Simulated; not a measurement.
# Y2Mn2O6, r2SCAN: a self-consistent calculation at fixed positions

Program: an electronic-structure code (development build), plane waves with its own PAW datasets. The cell is strained, with displaced atoms. It was generated, and needn't be a real material.

## Input

Lengths are in Å, energies in eV and positions fractional. Keys for the starting density, mixing and convergence are left out.

```yaml
crystal:
  lattice:
    - [1.845574, 3.080622, 0.002222]
    - [-3.700741, 0.005532, 0.018918]
    - [-0.059167, 0.042184, 11.317965]
  atoms:
    - { symbol: "Y", position: [0.991249, 0.979798, 0.00307] }
    - { symbol: "Y", position: [0.074437, 0.025384, 0.513581] }
    - { symbol: Mn, position: [0.673669, 0.334222, 0.24389], spin: 4.5 }
    - { symbol: Mn, position: [0.345138, 0.685694, 0.751696], spin: 4.5 }
    - { symbol: O, position: [0.000244, 0.012614, 0.242202] }
    - { symbol: O, position: [0.00015, 0.02872, 0.752698] }
    - { symbol: O, position: [0.679655, 0.287013, 0.099055] }
    - { symbol: O, position: [0.427515, 0.689632, 0.594906] }
    - { symbol: O, position: [0.692036, 0.31723, 0.416861] }
    - { symbol: O, position: [0.338654, 0.664988, 0.928116] }
kpoints:
  mp_grid: { grid: [6, 6, 2], shift: [0.0, 0.0, 0.5] }
magnetization:
  spin_polarized: true
scf:
  occupations: { method: fermi_dirac }
hamiltonian:
  pseudopotentials: { kind: paw }
  xc: r2scan
basis:
  ecutwfc: 500
```

## Result

- Free energy: -18952.1301 eV per cell, -1895.2130 eV per atom (its zero depends on the PAW datasets)
- Energy extrapolated to zero smearing: -18952.1172 eV per cell
- Valence electrons: 88
- k-points at the start of the run: 36
- Spin: collinear
- Total spin moment of the cell: about 8.0 μB

Electrons near each atom are the smooth valence density's integral over a sphere (radii in Å: Y 1.40, Mn 1.40, O 0.95). The spheres may overlap, only waves up to 11 Å⁻¹ are summed, and the values aren't ionic charges. The spin moments are the program's own, from other spheres that don't overlap.

| Atom | Electrons | Spin moment, μB |
|---|---|---|
| Y 1 | 8.95 | 0.01 |
| Y 2 | 8.93 | 0.01 |
| Mn 3 | 15.33 | 2.89 |
| Mn 4 | 14.84 | 3.22 |
| O 5 | 5.65 | 0.01 |
| O 6 | 5.67 | 0.07 |
| O 7 | 5.92 | 0.05 |
| O 8 | 5.84 | 0.02 |
| O 9 | 5.75 | 0.01 |
| O 10 | 5.79 | 0.01 |

Long-wave Fourier components of the smooth valence density, as its integral over the cell times exp(-iG·r), in electrons:

| h k l | d, Å | Re | Im |
|---|---|---|---|
| 0 0 1 | 11.317 | 1.23 | 0.16 |
| 0 0 2 | 5.659 | -10.4 | -4.07 |
| 0 0 3 | 3.772 | -1.79 | 1.09 |
| 0 1 0 | 3.177 | 3.75 | -1.24 |
| 1 -1 0 | 3.169 | -0.68 | 1.71 |
| 1 0 0 | 3.083 | -1.44 | 1.01 |
| 0 1 1 | 3.069 | -26.7 | 2.33 |
| 1 -1 -1 | 3.055 | 24.1 | -1.44 |
| 0 1 -1 | 3.049 | 27.0 | 0.28 |
| 1 -1 1 | 3.048 | -27.0 | 4.23 |
| 1 0 1 | 2.981 | 26.7 | -1.44 |
| 1 0 -1 | 2.969 | -23.3 | 2.83 |
| 0 0 4 | 2.829 | 27.9 | 2.02 |
| 0 1 2 | 2.786 | 5.79 | -0.98 |

This state isn't known to be the ground state.
